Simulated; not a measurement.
# PrNd, PBE: a self-consistent calculation at fixed positions

Program: an electronic-structure code (development build), plane waves with its own PAW datasets. The cell is a known structure type with other elements put in, at an estimated volume. It was generated, and needn't be a real material.

## Input

Lengths are in Å, energies in eV and positions fractional. Keys for the starting density, mixing and convergence are left out.

```yaml
crystal:
  lattice:
    - [3.921139, 0.0, 0.0]
    - [0.0, 3.921139, 0.0]
    - [0.0, 0.0, 3.921139]
  atoms:
    - { symbol: Pr, position: [0.0, 0.0, 0.0] }
    - { symbol: Nd, position: [0.5, 0.5, 0.5] }
kpoints:
  mp_grid: { grid: [5, 5, 5], shift: [0.0, 0.0, 0.0] }
magnetization:
  spin_polarized: false
scf:
  occupations: { method: tetrahedron }
  lower_state_search: "off"
hamiltonian:
  pseudopotentials: { kind: paw }
  xc: pbe
basis:
  ecutwfc: 420
```

## Result

- Free energy: -14262.9868 eV per cell, -7131.4934 eV per atom (its zero depends on the PAW datasets)
- Valence electrons: 27
- k-points at the start of the run: 10
- Spin: not polarised

Electrons near each atom are the smooth valence density's integral over a sphere (radii in Å: Pr 1.40, Nd 1.40). The spheres may overlap, only waves up to 11 Å⁻¹ are summed, and the values aren't ionic charges.

| Atom | Electrons |
|---|---|
| Pr 1 | 10.53 |
| Nd 2 | 11.65 |

Long-wave Fourier components of the smooth valence density, as its integral over the cell times exp(-iG·r), in electrons:

| h k l | d, Å | Re | Im |
|---|---|---|---|
| 0 0 1 | 3.921 | -1.00 | 0.00 |
| 0 1 0 | 3.921 | -1.00 | 0.00 |
| 1 0 0 | 3.921 | -1.00 | 0.00 |
| 0 1 1 | 2.773 | 10.7 | 0.00 |
| 0 1 -1 | 2.773 | 10.7 | 0.00 |
| 1 0 1 | 2.773 | 10.7 | 0.00 |
| 1 0 -1 | 2.773 | 10.7 | 0.00 |
| 1 1 0 | 2.773 | 10.7 | 0.00 |
| 1 -1 0 | 2.773 | 10.7 | 0.00 |
| 1 1 1 | 2.264 | -0.82 | 0.00 |
| 1 1 -1 | 2.264 | -0.82 | 0.00 |
| 1 -1 1 | 2.264 | -0.82 | 0.00 |
| 1 -1 -1 | 2.264 | -0.82 | 0.00 |
| 0 0 2 | 1.961 | 5.40 | 0.00 |

This state isn't known to be the ground state.
